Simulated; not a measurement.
# Sn2PrNi2, a composed functional: a self-consistent calculation at fixed positions

Program: an electronic-structure code (development build), plane waves with its own PAW datasets. The cell matches entry 1539406 of the Crystallography Open Database, at 1.027 times its volume per atom.

## Input

Lengths are in Å, energies in eV and positions fractional. Keys for the starting density, mixing and convergence are left out.

```yaml
crystal:
  lattice:
    - [0.0, 4.467966, 0.0]
    - [4.467966, 0.0, 0.0]
    - [2.233983, 2.233983, -5.109562]
  atoms:
    - { symbol: Sn, position: [0.375, 0.375, 0.25] }
    - { symbol: Sn, position: [0.625, 0.625, 0.75] }
    - { symbol: Pr, position: [0.0, 0.0, 0.0] }
    - { symbol: Ni, position: [0.75, 0.25, 0.5] }
    - { symbol: Ni, position: [0.25, 0.75, 0.5] }
kpoints:
  mp_grid: { grid: [3, 3, 2], shift: [0, 0, 0] }
magnetization:
  spin_polarized: false
scf:
  occupations: { method: fermi_dirac }
hamiltonian:
  pseudopotentials: { kind: paw }
  xc: { exchange: pbe, correlation: pbe, exx: { coeff: 0.068 } }
basis:
  ecutwfc: 420
```

## Result

The hybrid ran on the mesh above. Its free energy and density were then corrected to a 5×5×4 mesh, by adding the change that a PBE run showed between the two meshes.

- Free energy: -30664.1877 eV per cell, -6132.8375 eV per atom (its zero depends on the PAW datasets)
- Valence electrons: 77
- Spin: not polarised

Electrons near each atom are the smooth valence density's integral over a sphere (radii in Å: Sn 1.40, Pr 1.40, Ni 1.38). The spheres may overlap, only waves up to 11 Å⁻¹ are summed, and the values aren't ionic charges.

| Atom | Electrons |
|---|---|
| Sn 1 | 12.55 |
| Sn 2 | 12.55 |
| Pr 3 | 10.28 |
| Ni 4 | 17.63 |
| Ni 5 | 17.63 |

Long-wave Fourier components of the smooth valence density, as its integral over the cell times exp(-iG·r), in electrons:

| h k l | d, Å | Re | Im |
|---|---|---|---|
| 0 0 1 | 5.110 | -23.2 | 0.00 |
| 0 1 0 | 4.094 | -6.51 | 0.00 |
| 0 1 1 | 4.094 | -6.51 | 0.00 |
| 1 0 0 | 4.094 | -6.51 | 0.00 |
| 1 0 1 | 4.094 | -6.51 | 0.00 |
| 1 1 1 | 3.159 | -5.07 | 0.00 |
| 1 -1 0 | 3.159 | -5.07 | 0.00 |
| 0 1 2 | 2.709 | 15.2 | 0.00 |
| 0 1 -1 | 2.709 | 15.2 | 0.00 |
| 1 0 2 | 2.709 | 15.2 | 0.00 |
| 1 0 -1 | 2.709 | 15.2 | 0.00 |
| 1 1 0 | 2.687 | 30.4 | 0.00 |
| 1 1 2 | 2.687 | 30.4 | 0.00 |
| 1 -1 1 | 2.687 | 30.4 | 0.00 |

This state isn't known to be the ground state.
